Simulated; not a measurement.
# Ir4B4Tb2, PBE: a self-consistent calculation at fixed positions

Program: an electronic-structure code (development build), plane waves with its own PAW datasets. The cell is a known structure type with other elements put in, at an estimated volume. It was generated, and needn't be a real material.

## Input

Lengths are in Å, energies in eV and positions fractional. Keys for the starting density, mixing and convergence are left out.

```yaml
crystal:
  lattice:
    - [0.0, 4.59317755, 2.85664226]
    - [0.0, -4.59317755, 2.85664226]
    - [5.38048033, 0.0, -2.85664226]
  atoms:
    - { symbol: Ir, position: [0.74763, 0.49763, 0.99526] }
    - { symbol: Ir, position: [0.00237, 0.75237, 0.50474] }
    - { symbol: Ir, position: [0.25237, 0.50237, 0.00474] }
    - { symbol: Ir, position: [0.99763, 0.24763, 0.49526] }
    - { symbol: B, position: [0.696, 0.804, 0.25] }
    - { symbol: B, position: [0.054, 0.446, 0.25] }
    - { symbol: B, position: [0.304, 0.196, 0.75] }
    - { symbol: B, position: [0.946, 0.554, 0.75] }
    - { symbol: Tb, position: [0.375, 0.125, 0.25] }
    - { symbol: Tb, position: [0.625, 0.875, 0.75] }
kpoints:
  mp_grid: { grid: [4, 4, 4], shift: [0.5, 0.5, 0.0] }
magnetization:
  spin_polarized: true
scf:
  occupations: { method: fermi_dirac }
hamiltonian:
  pseudopotentials: { kind: paw }
  xc: pbe
basis:
  ecutwfc: 420
```

## Result

- Free energy: -68259.6254 eV per cell, -6825.9625 eV per atom (its zero depends on the PAW datasets)
- Energy extrapolated to zero smearing: -68259.4008 eV per cell
- Valence electrons: 118
- k-points at the start of the run: 32 (the crystal's symmetry wasn't imposed)
- Spin: collinear
- Total spin moment of the cell: about 0.0 μB

Electrons near each atom are the smooth valence density's integral over a sphere (radii in Å: Ir 1.40, B 1.15, Tb 1.40). The spheres may overlap, only waves up to 11 Å⁻¹ are summed, and the values aren't ionic charges. The spin moments are the program's own, from other spheres that don't overlap.

| Atom | Electrons | Spin moment, μB |
|---|---|---|
| Ir 1 | 16.58 | 0.00 |
| Ir 2 | 16.58 | 0.00 |
| Ir 3 | 16.58 | 0.00 |
| Ir 4 | 16.58 | 0.00 |
| B 5 | 3.31 | 0.00 |
| B 6 | 3.31 | 0.00 |
| B 7 | 3.31 | 0.00 |
| B 8 | 3.31 | 0.00 |
| Tb 9 | 16.78 | -5.79 |
| Tb 10 | 16.78 | 5.79 |

Long-wave Fourier components of the smooth valence density, as its integral over the cell times exp(-iG·r), in electrons:

| h k l | d, Å | Re | Im |
|---|---|---|---|
| 0 1 0 | 4.423 | -7.78 | 0.00 |
| 0 1 -1 | 4.423 | -7.78 | 0.00 |
| 1 0 0 | 4.423 | 7.78 | 0.00 |
| 1 0 -1 | 4.423 | -7.78 | 0.00 |
| 1 -1 1 | 3.493 | -19.9 | 0.00 |
| 1 -1 -1 | 3.493 | 19.9 | 0.00 |
| 0 1 1 | 2.884 | -34.3 | 0.00 |
| 0 1 -2 | 2.884 | -34.3 | 0.00 |
| 1 0 1 | 2.884 | -34.3 | 0.00 |
| 1 0 -2 | 2.884 | 34.3 | 0.00 |
| 0 0 2 | 2.690 | 9.38 | 0.00 |
| 1 -2 0 | 2.618 | 0.59 | 0.00 |
| 1 -2 1 | 2.618 | -0.59 | 0.00 |
| 2 -1 0 | 2.618 | -0.59 | 0.00 |

This state isn't known to be the ground state. An open f shell has many self-consistent states, and a run often ends in a higher one.
